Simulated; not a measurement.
# VO, HSE06: a self-consistent calculation at fixed positions

Program: an electronic-structure code (development build), plane waves with its own PAW datasets. The cell is a known structure type with other elements put in, at an estimated volume. It was generated, and needn't be a real material.

## Input

Lengths are in Å, energies in eV and positions fractional. Keys for the starting density, mixing and convergence are left out.

```yaml
crystal:
  lattice:
    - [0.0, 2.179142, 2.179142]
    - [2.179142, 0.0, 2.179142]
    - [2.179142, 2.179142, 0.0]
  atoms:
    - { symbol: V, position: [0.0, 0.0, 0.0], spin: 2.0 }
    - { symbol: O, position: [0.5, 0.5, 0.5] }
kpoints:
  mp_grid: { grid: [7, 7, 7], shift: [0, 0, 0] }
magnetization:
  spin_polarized: true
scf:
  occupations: { method: fermi_dirac }
hamiltonian:
  pseudopotentials: { kind: paw }
  xc: hse06
basis:
  ecutwfc: 420
```

## Result

- Free energy: -3480.1730 eV per cell, -1740.0865 eV per atom (its zero depends on the PAW datasets)
- Energy extrapolated to zero smearing: -3480.1729 eV per cell
- Valence electrons: 19
- k-points at the start of the run: 20
- Spin: collinear
- Total spin moment of the cell: about 3.0 μB

Electrons near each atom are the smooth valence density's integral over a sphere (radii in Å: V 1.40, O 0.95). The spheres may overlap, only waves up to 11 Å⁻¹ are summed, and the values aren't ionic charges. The spin moments are the program's own, from other spheres that don't overlap.

| Atom | Electrons | Spin moment, μB |
|---|---|---|
| V 1 | 12.29 | 2.31 |
| O 2 | 5.78 | 0.09 |

Long-wave Fourier components of the smooth valence density, as its integral over the cell times exp(-iG·r), in electrons:

| h k l | d, Å | Re | Im |
|---|---|---|---|
| 0 0 1 | 2.516 | 3.41 | 0.00 |
| 0 1 0 | 2.516 | 3.41 | 0.00 |
| 1 0 0 | 2.516 | 3.41 | 0.00 |
| 1 1 1 | 2.516 | 3.41 | 0.00 |
| 0 1 1 | 2.179 | 9.81 | 0.00 |
| 1 0 1 | 2.179 | 9.81 | 0.00 |
| 1 1 0 | 2.179 | 9.81 | 0.00 |
| 0 1 -1 | 1.541 | 5.92 | 0.00 |
| 1 0 -1 | 1.541 | 5.92 | 0.00 |
| 1 1 2 | 1.541 | 5.92 | 0.00 |
| 1 2 1 | 1.541 | 5.92 | 0.00 |
| 1 -1 0 | 1.541 | 5.92 | 0.00 |
| 2 1 1 | 1.541 | 5.92 | 0.00 |
| 0 1 2 | 1.314 | 1.60 | 0.00 |

This state isn't known to be the ground state. A hybrid can settle in a wrong state on a partly filled d or f shell, so these values are doubtful.
